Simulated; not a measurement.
# O4Au4Cs4, a composed functional: a self-consistent calculation at fixed positions

Program: an electronic-structure code (development build), plane waves with its own PAW datasets. The cell is a known structure type with other elements put in, at an estimated volume. It was generated, and needn't be a real material.

## Input

Lengths are in Å, energies in eV and positions fractional. Keys for the starting density, mixing and convergence are left out.

```yaml
crystal:
  lattice:
    - [0.0, 0.0, 5.854127]
    - [5.097093, -5.097093, 2.927064]
    - [5.097093, 5.097093, -2.927064]
  atoms:
    - { symbol: O, position: [0.242, 0.7836, 0.7836] }
    - { symbol: O, position: [0.9744, 0.7836, 0.2164] }
    - { symbol: O, position: [0.242, 0.2164, 0.2164] }
    - { symbol: O, position: [0.5416, 0.2164, 0.7836] }
    - { symbol: Au, position: [0.1048, 0.5, 0.2096] }
    - { symbol: Au, position: [0.3952, 0.2096, 0.5] }
    - { symbol: Au, position: [0.3952, 0.5, 0.7904] }
    - { symbol: Au, position: [0.1048, 0.7904, 0.5] }
    - { symbol: Cs, position: [0.7554, 0.1851, 0.1851] }
    - { symbol: Cs, position: [0.0595, 0.1851, 0.8149] }
    - { symbol: Cs, position: [0.7554, 0.8149, 0.8149] }
    - { symbol: Cs, position: [0.4297, 0.8149, 0.1851] }
kpoints:
  mp_grid: { grid: [4, 3, 3], shift: [0.5, 0.5, 0.5] }
magnetization:
  spin_polarized: false
scf:
  occupations: { method: fermi_dirac, width: 0.0729 }
  lower_state_search: "off"
hamiltonian:
  pseudopotentials: { kind: paw }
  xc: { exchange: pbe, correlation: lyp }
basis:
  ecutwfc: 420
```

## Result

- Free energy: -77477.6035 eV per cell, -6456.4670 eV per atom (its zero depends on the PAW datasets)
- Energy extrapolated to zero smearing: -77477.6035 eV per cell
- Valence electrons: 136
- k-points at the start of the run: 12
- Spin: not polarised

Electrons near each atom are the smooth valence density's integral over a sphere (radii in Å: O 0.95, Au 1.40, Cs 1.40). The spheres may overlap, only waves up to 11 Å⁻¹ are summed, and the values aren't ionic charges.

| Atom | Electrons |
|---|---|
| O 1 | 5.64 |
| O 2 | 5.64 |
| O 3 | 5.64 |
| O 4 | 5.64 |
| Au 5 | 17.96 |
| Au 6 | 17.96 |
| Au 7 | 17.96 |
| Au 8 | 17.96 |
| Cs 9 | 6.73 |
| Cs 10 | 6.73 |
| Cs 11 | 6.73 |
| Cs 12 | 6.73 |

Long-wave Fourier components of the smooth valence density, as the integral over the cell of the density times exp(-iG·r), in electrons:

| h k l | d, Å | Re | Im |
|---|---|---|---|
| 0 0 1 | 7.208 | -9.59 | 0.00 |
| 0 1 0 | 7.208 | -9.59 | 0.00 |
| 0 1 1 | 5.097 | -11.4 | 0.00 |
| 0 1 -1 | 5.097 | -11.4 | 0.00 |
| 1 0 0 | 5.077 | 1.22 | -40.4 |
| 1 0 -1 | 5.077 | 1.22 | 40.4 |
| 1 1 0 | 5.077 | 1.22 | 40.4 |
| 1 1 -1 | 5.077 | 1.22 | -40.4 |
| 0 0 2 | 3.604 | -25.8 | 0.00 |
| 0 2 0 | 3.604 | -25.8 | 0.00 |
| 1 0 -2 | 3.597 | -0.42 | 10.4 |
| 1 1 1 | 3.597 | -0.42 | 10.4 |
| 1 1 -2 | 3.597 | -0.42 | -10.4 |
| 1 2 0 | 3.597 | -0.42 | 10.4 |

This state isn't known to be the ground state.
